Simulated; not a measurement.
# Gd2Pb6, r2SCAN: a self-consistent calculation at fixed positions

Program: an electronic-structure code (development build), plane waves with its own PAW datasets. The cell matches entry 1523856 of the Crystallography Open Database, at 0.999 times its volume per atom.

## Input

Lengths are in Å, energies in eV and positions fractional. Keys for the starting density, mixing and convergence are left out.

```yaml
crystal:
  lattice:
    - [4.82603127, 0.0, 4.82603127]
    - [0.0, 4.82603127, 0.0]
    - [4.82603127, 0.0, -4.82603127]
  atoms:
    - { symbol: Gd, position: [0.0, 0.0, 0.0] }
    - { symbol: Gd, position: [0.5, 0.0, 0.5] }
    - { symbol: Pb, position: [0.25, 0.5, 0.75] }
    - { symbol: Pb, position: [0.75, 0.5, 0.25] }
    - { symbol: Pb, position: [0.0, 0.0, 0.5] }
    - { symbol: Pb, position: [0.5, 0.0, 0.0] }
    - { symbol: Pb, position: [0.25, 0.5, 0.25] }
    - { symbol: Pb, position: [0.75, 0.5, 0.75] }
kpoints:
  mp_grid: { grid: [3, 4, 3], shift: [0.0, 0.0, 0.0] }
magnetization:
  spin_polarized: true
scf:
  occupations: { method: tetrahedron }
hamiltonian:
  pseudopotentials: { kind: paw }
  xc: r2scan
basis:
  ecutwfc: 500
```

## Result

- Free energy: -90220.7671 eV per cell, -11277.5959 eV per atom (its zero depends on the PAW datasets)
- Valence electrons: 120
- k-points at the start of the run: 19 (the crystal's symmetry wasn't imposed)
- Spin: collinear
- Total spin moment of the cell: about 0.0 μB

Electrons near each atom are the smooth valence density's integral over a sphere (radii in Å: Gd 1.40, Pb 1.40). The spheres may overlap, only waves up to 11 Å⁻¹ are summed, and the values aren't ionic charges. The spin moments are the program's own, from other spheres that don't overlap.

| Atom | Electrons | Spin moment, μB |
|---|---|---|
| Gd 1 | 15.64 | -7.15 |
| Gd 2 | 15.64 | 7.15 |
| Pb 3 | 12.08 | 0.00 |
| Pb 4 | 12.08 | 0.00 |
| Pb 5 | 12.09 | 0.00 |
| Pb 6 | 12.09 | 0.00 |
| Pb 7 | 12.08 | 0.00 |
| Pb 8 | 12.08 | 0.00 |

Long-wave Fourier components of the smooth valence density, as its integral over the cell times exp(-iG·r), in electrons:

| h k l | d, Å | Re | Im |
|---|---|---|---|
| 0 1 0 | 4.826 | 6.62 | 0.00 |
| 1 0 1 | 4.826 | 6.59 | 0.00 |
| 1 0 -1 | 4.826 | 6.59 | 0.00 |
| 0 0 2 | 3.413 | 5.76 | 0.00 |
| 1 1 1 | 3.413 | 5.77 | 0.00 |
| 1 1 -1 | 3.413 | 5.77 | 0.00 |
| 1 -1 1 | 3.413 | 5.77 | 0.00 |
| 1 -1 -1 | 3.413 | 5.77 | 0.00 |
| 2 0 0 | 3.413 | 5.76 | 0.00 |
| 0 1 2 | 2.786 | 60.7 | 0.00 |
| 0 1 -2 | 2.786 | 60.7 | 0.00 |
| 2 1 0 | 2.786 | 60.7 | 0.00 |
| 2 -1 0 | 2.786 | 60.7 | 0.00 |
| 0 2 0 | 2.413 | 50.9 | 0.00 |

This state isn't known to be the ground state.
